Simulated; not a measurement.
# Se2LaCs, HSE06: a self-consistent calculation at fixed positions

Program: an electronic-structure code (development build), plane waves with its own PAW datasets. The cell is a known structure type with other elements put in, then strained and with its atoms displaced. It was generated, and needn't be a real material.

## Input

Lengths are in Å, energies in eV and positions fractional. Keys for the starting density, mixing and convergence are left out.

```yaml
crystal:
  lattice:
    - [4.491169, -0.086251, 0.034491]
    - [-2.32028, 3.812671, -0.006089]
    - [0.111313, -2.490051, 8.098552]
  atoms:
    - { symbol: Se, position: [0.214514, 0.47339, 0.694342] }
    - { symbol: Se, position: [0.763817, 0.538995, 0.29597] }
    - { symbol: La, position: [0.511253, 0.017225, 0.492748] }
    - { symbol: Cs, position: [0.013249, 0.001216, 0.998845] }
kpoints:
  mp_grid: { grid: [3, 3, 1], shift: [0, 0, 0] }
magnetization:
  spin_polarized: false
scf:
  occupations: { method: fermi_dirac }
hamiltonian:
  pseudopotentials: { kind: paw }
  xc: hse06
basis:
  ecutwfc: 420
```

## Result

The hybrid ran on the mesh above. Its free energy and density were then corrected to a 5×5×3 mesh, by adding the change that a PBE run showed between the two meshes.

- Free energy: -22879.1079 eV per cell, -5719.7770 eV per atom (its zero depends on the PAW datasets)
- Valence electrons: 52
- k-points at the start of the run: 5
- Spin: not polarised

Electrons near each atom are the smooth valence density's integral over a sphere (radii in Å: Se 1.40, La 1.40, Cs 1.40). The spheres may overlap, only waves up to 11 Å⁻¹ are summed, and the values aren't ionic charges.

| Atom | Electrons |
|---|---|
| Se 1 | 15.12 |
| Se 2 | 15.14 |
| La 3 | 8.10 |
| Cs 4 | 6.72 |

Long-wave Fourier components of the smooth valence density, as its integral over the cell times exp(-iG·r), in electrons:

| h k l | d, Å | Re | Im |
|---|---|---|---|
| 0 0 1 | 8.105 | -11.3 | -0.65 |
| 0 0 2 | 4.053 | -10.1 | -0.66 |
| 1 -1 0 | 3.868 | 0.20 | -0.41 |
| 1 0 0 | 3.755 | 2.81 | 0.30 |
| 1 -1 1 | 3.745 | -14.1 | -3.15 |
| 0 1 -1 | 3.719 | 1.85 | 0.56 |
| 0 1 0 | 3.605 | -14.7 | 0.33 |
| 1 0 -1 | 3.603 | -14.9 | -1.89 |
| 1 -1 -1 | 3.281 | 29.7 | 1.33 |
| 1 0 1 | 3.241 | 28.3 | 1.65 |
| 0 1 -2 | 3.193 | 28.3 | -3.00 |
| 1 -1 2 | 3.069 | 11.2 | 1.35 |
| 0 1 1 | 2.987 | 9.97 | 0.17 |
| 1 0 -2 | 2.967 | 9.17 | 0.43 |

This state isn't known to be the ground state.
